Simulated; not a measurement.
# As4Pa2, a composed functional: a self-consistent calculation at fixed positions

Program: an electronic-structure code (development build), plane waves with its own PAW datasets. The cell is strained, with displaced atoms. It was generated, and needn't be a real material.

## Input

Lengths are in Å, energies in eV and positions fractional. Keys for the starting density, mixing and convergence are left out.

```yaml
crystal:
  lattice:
    - [4.066433, -0.062658, -0.151971]
    - [-0.062658, 3.860533, -0.076484]
    - [-0.311258, -0.156649, 7.78056]
  atoms:
    - { symbol: As, position: [0.005735, 0.507301, 0.336831] }
    - { symbol: As, position: [0.526638, 0.014696, 0.674137] }
    - { symbol: As, position: [0.015525, 0.993811, 0.999906] }
    - { symbol: As, position: [0.509914, 0.508582, 0.999037] }
    - { symbol: Pa, position: [0.99381, 0.499534, 0.724345] }
    - { symbol: Pa, position: [0.488791, 0.004103, 0.26695] }
kpoints:
  mp_grid: { grid: [5, 5, 3], shift: [0.0, 0.0, 0.0] }
magnetization:
  spin_polarized: false
scf:
  occupations: { method: fermi_dirac, width: 0.0595 }
  lower_state_search: "off"
hamiltonian:
  pseudopotentials: { kind: paw }
  xc: { exchange: { rpw86: 0.64, b88: 0.36 }, correlation: lda }
basis:
  ecutwfc: 420
```

## Result

- Free energy: -47346.1623 eV per cell, -7891.0271 eV per atom (its zero depends on the PAW datasets)
- Energy extrapolated to zero smearing: -47346.1418 eV per cell
- Valence electrons: 86
- k-points at the start of the run: 38
- Spin: not polarised

Electrons near each atom are the smooth valence density's integral over a sphere (radii in Å: As 1.40, Pa 1.40). The spheres may overlap, only waves up to 11 Å⁻¹ are summed, and the values aren't ionic charges.

| Atom | Electrons |
|---|---|
| As 1 | 14.45 |
| As 2 | 14.50 |
| As 3 | 14.40 |
| As 4 | 14.38 |
| Pa 5 | 9.90 |
| Pa 6 | 9.88 |

Long-wave Fourier components of the smooth valence density, as its integral over the cell times exp(-iG·r), in electrons:

| h k l | d, Å | Re | Im |
|---|---|---|---|
| 0 0 1 | 7.758 | 11.4 | 0.48 |
| 1 0 0 | 4.055 | 0.15 | 0.90 |
| 0 0 2 | 3.879 | -2.20 | 0.25 |
| 0 1 0 | 3.857 | -0.04 | 0.35 |
| 1 0 -1 | 3.715 | 1.66 | 5.94 |
| 0 1 -1 | 3.512 | -0.20 | -6.07 |
| 1 0 1 | 3.484 | -3.79 | -8.51 |
| 0 1 1 | 3.397 | 2.21 | 8.80 |
| 1 0 -2 | 2.920 | -0.61 | -15.6 |
| 1 -1 0 | 2.843 | -8.61 | -1.35 |
| 0 1 -2 | 2.794 | -0.10 | 15.8 |
| 1 1 0 | 2.748 | -7.59 | 1.21 |
| 1 0 2 | 2.700 | 2.79 | 13.0 |
| 1 -1 -1 | 2.691 | 29.9 | -1.36 |

This state isn't known to be the ground state.
